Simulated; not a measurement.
# Y2Pd4Sn2, PBE: a self-consistent calculation at fixed positions

Program: an electronic-structure code (development build), plane waves with its own PAW datasets. The cell is strained, with displaced atoms. It was generated, and needn't be a real material.

## Input

Lengths are in Å, energies in eV and positions fractional. Keys for the starting density, mixing and convergence are left out.

```yaml
crystal:
  lattice:
    - [-3.420846, 0.008533, 3.347526]
    - [3.344582, -0.084173, 3.271261]
    - [-0.092705, 6.736711, -0.07564]
  atoms:
    - { symbol: "Y", position: [0.968153, 0.010891, 0.490248] }
    - { symbol: "Y", position: [0.485477, 0.512822, 0.032693] }
    - { symbol: Pd, position: [0.002808, 0.498655, 0.245758] }
    - { symbol: Pd, position: [0.521583, 0.988644, 0.746853] }
    - { symbol: Pd, position: [0.02018, 0.496181, 0.747554] }
    - { symbol: Pd, position: [0.482511, 0.980912, 0.258336] }
    - { symbol: Sn, position: [0.994702, 0.01333, 0.988793] }
    - { symbol: Sn, position: [0.506768, 0.496795, 0.500082] }
kpoints:
  mp_grid: { grid: [4, 4, 3], shift: [0.5, 0.0, 0.0] }
magnetization:
  spin_polarized: false
scf:
  occupations: { method: fermi_dirac }
  lower_state_search: "off"
hamiltonian:
  pseudopotentials: { kind: paw }
  xc: pbe
basis:
  ecutwfc: 420
```

## Result

- Free energy: -47643.4989 eV per cell, -5955.4374 eV per atom (its zero depends on the PAW datasets)
- Energy extrapolated to zero smearing: -47643.4261 eV per cell
- Valence electrons: 122
- k-points at the start of the run: 24
- Spin: not polarised

Electrons near each atom are the smooth valence density's integral over a sphere (radii in Å: Y 1.40, Pd 1.40, Sn 1.40). The spheres may overlap, only waves up to 11 Å⁻¹ are summed, and the values aren't ionic charges.

| Atom | Electrons |
|---|---|
| Y 1 | 9.05 |
| Y 2 | 9.06 |
| Pd 3 | 17.42 |
| Pd 4 | 17.34 |
| Pd 5 | 17.33 |
| Pd 6 | 17.43 |
| Sn 7 | 12.33 |
| Sn 8 | 12.36 |

Long-wave Fourier components of the smooth valence density, as the integral over the cell of the density times exp(-iG·r), in electrons:

| h k l | d, Å | Re | Im |
|---|---|---|---|
| 0 0 1 | 6.734 | -1.21 | -1.54 |
| 1 0 0 | 4.785 | -0.01 | -0.09 |
| 0 1 0 | 4.675 | -0.17 | 1.34 |
| 1 0 1 | 3.906 | 5.64 | -0.42 |
| 0 1 -1 | 3.906 | 4.11 | -1.46 |
| 1 0 -1 | 3.895 | 9.54 | -3.60 |
| 0 1 1 | 3.778 | 6.15 | 1.97 |
| 1 -1 0 | 3.381 | -21.0 | 8.16 |
| 0 0 2 | 3.367 | -21.5 | -0.67 |
| 1 1 0 | 3.308 | -20.5 | -0.46 |
| 1 -1 1 | 3.056 | -2.93 | 0.44 |
| 1 1 -1 | 2.997 | 5.04 | 0.31 |
| 1 -1 -1 | 2.988 | 4.19 | 1.31 |
| 1 1 1 | 2.942 | -3.78 | -1.78 |

This state isn't known to be the ground state.
